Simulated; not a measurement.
# Tl2Cr2F8, r2SCAN: a self-consistent calculation at fixed positions

Program: an electronic-structure code (development build), plane waves with its own PAW datasets. The cell is a known structure type with other elements put in, at an estimated volume. It was generated, and needn't be a real material.

## Input

Lengths are in Å, energies in eV and positions fractional. Keys for the starting density, mixing and convergence are left out.

```yaml
crystal:
  lattice:
    - [3.66545999, 3.66545999, 0.0]
    - [0.0, 3.66545999, 6.44227808]
    - [3.66545999, 0.0, 6.44227808]
  atoms:
    - { symbol: Tl, position: [0.25, 0.25, 0.25] }
    - { symbol: Tl, position: [0.75, 0.75, 0.75] }
    - { symbol: Cr, position: [0.0, 0.0, 0.0] }
    - { symbol: Cr, position: [0.5, 0.5, 0.5] }
    - { symbol: F, position: [0.25, 0.75, 0.25] }
    - { symbol: F, position: [0.75, 0.25, 0.75] }
    - { symbol: F, position: [0.25, 0.25, 0.75] }
    - { symbol: F, position: [0.75, 0.75, 0.25] }
    - { symbol: F, position: [0.36315, 0.63685, 0.63685] }
    - { symbol: F, position: [0.86315, 0.13685, 0.13685] }
    - { symbol: F, position: [0.13685, 0.86315, 0.86315] }
    - { symbol: F, position: [0.63685, 0.36315, 0.36315] }
kpoints:
  mp_grid: { grid: [4, 4, 4], shift: [0.0, 0.0, 0.0] }
magnetization:
  spin_polarized: true
scf:
  occupations: { method: fermi_dirac, width: 0.0399 }
hamiltonian:
  pseudopotentials: { kind: paw }
  xc: r2scan
basis:
  ecutwfc: 500
```

## Result

- Free energy: -36169.1225 eV per cell, -3014.0935 eV per atom (its zero depends on the PAW datasets)
- Energy extrapolated to zero smearing: -36169.1225 eV per cell
- Valence electrons: 110
- k-points at the start of the run: 36 (the crystal's symmetry wasn't imposed)
- Spin: collinear
- Total spin moment of the cell: about 0.0 μB

Electrons near each atom are the smooth valence density's integral over a sphere (radii in Å: Tl 1.40, Cr 1.40, F 0.96). The spheres may overlap, only waves up to 11 Å⁻¹ are summed, and the values aren't ionic charges. The spin moments are the program's own, from other spheres that don't overlap.

| Atom | Electrons | Spin moment, μB |
|---|---|---|
| Tl 1 | 11.09 | 0.00 |
| Tl 2 | 11.09 | 0.00 |
| Cr 3 | 15.61 | -2.21 |
| Cr 4 | 15.61 | 2.21 |
| F 5 | 6.86 | 0.00 |
| F 6 | 6.86 | 0.00 |
| F 7 | 6.86 | 0.00 |
| F 8 | 6.86 | 0.00 |
| F 9 | 6.79 | 0.03 |
| F 10 | 6.79 | -0.03 |
| F 11 | 6.79 | -0.03 |
| F 12 | 6.79 | 0.03 |

Long-wave Fourier components of the smooth valence density, as its integral over the cell times exp(-iG·r), in electrons:

| h k l | d, Å | Re | Im |
|---|---|---|---|
| 0 1 1 | 6.442 | 25.7 | 0.00 |
| 1 0 1 | 3.666 | 28.1 | 0.00 |
| 1 1 0 | 3.666 | 28.1 | 0.00 |
| 0 2 2 | 3.221 | 34.9 | 0.00 |
| 1 0 -1 | 3.186 | 30.4 | 0.00 |
| 1 1 2 | 3.186 | 30.4 | 0.00 |
| 1 2 1 | 3.186 | 30.4 | 0.00 |
| 1 -1 0 | 3.186 | 30.4 | 0.00 |
| 0 1 -1 | 2.592 | 28.5 | 0.00 |
| 2 1 1 | 2.592 | 28.5 | 0.00 |
| 1 2 3 | 2.420 | -13.3 | 0.00 |
| 1 3 2 | 2.420 | -13.3 | 0.00 |
| 1 -2 -1 | 2.420 | -13.3 | 0.00 |
| 1 -1 -2 | 2.420 | -13.3 | 0.00 |

This state isn't known to be the ground state.
